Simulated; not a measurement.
# AuIn2, PBE: a self-consistent calculation at fixed positions

Program: an electronic-structure code (development build), plane waves with its own PAW datasets. The cell is a known structure type with other elements put in, at an estimated volume. It was generated, and needn't be a real material.

## Input

Lengths are in Å, energies in eV and positions fractional. Keys for the starting density, mixing and convergence are left out.

```yaml
crystal:
  lattice:
    - [0.0, 3.490368, 3.490368]
    - [3.490368, 0.0, 3.490368]
    - [3.490368, 3.490368, 0.0]
  atoms:
    - { symbol: Au, position: [0.0, 0.0, 0.0] }
    - { symbol: In, position: [0.25, 0.25, 0.25] }
    - { symbol: In, position: [0.75, 0.75, 0.75] }
kpoints:
  mp_grid: { grid: [5, 5, 5], shift: [0.0, 0.0, 0.0] }
magnetization:
  spin_polarized: false
scf:
  occupations: { method: fermi_dirac }
  lower_state_search: "off"
hamiltonian:
  pseudopotentials: { kind: paw }
  xc: pbe
basis:
  ecutwfc: 420
```

## Result

- Free energy: -24345.5805 eV per cell, -8115.1935 eV per atom (its zero depends on the PAW datasets)
- Energy extrapolated to zero smearing: -24345.5568 eV per cell
- Valence electrons: 45
- k-points at the start of the run: 10
- Spin: not polarised

Electrons near each atom are the smooth valence density's integral over a sphere (radii in Å: Au 1.40, In 1.40). The spheres may overlap, only waves up to 11 Å⁻¹ are summed, and the values aren't ionic charges.

| Atom | Electrons |
|---|---|
| Au 1 | 17.77 |
| In 2 | 11.31 |
| In 3 | 11.31 |

Long-wave Fourier components of the smooth valence density, as its integral over the cell times exp(-iG·r), in electrons:

| h k l | d, Å | Re | Im |
|---|---|---|---|
| 0 0 1 | 4.030 | 14.4 | 0.00 |
| 0 1 0 | 4.030 | 14.4 | 0.00 |
| 1 0 0 | 4.030 | 14.4 | 0.00 |
| 1 1 1 | 4.030 | 14.4 | 0.00 |
| 0 1 1 | 3.490 | -3.78 | 0.00 |
| 1 0 1 | 3.490 | -3.78 | 0.00 |
| 1 1 0 | 3.490 | -3.78 | 0.00 |
| 0 1 -1 | 2.468 | 21.9 | 0.00 |
| 1 0 -1 | 2.468 | 21.9 | 0.00 |
| 1 1 2 | 2.468 | 21.9 | 0.00 |
| 1 2 1 | 2.468 | 21.9 | 0.00 |
| 1 -1 0 | 2.468 | 21.9 | 0.00 |
| 2 1 1 | 2.468 | 21.9 | 0.00 |
| 0 1 2 | 2.105 | 7.58 | 0.00 |

This state isn't known to be the ground state.
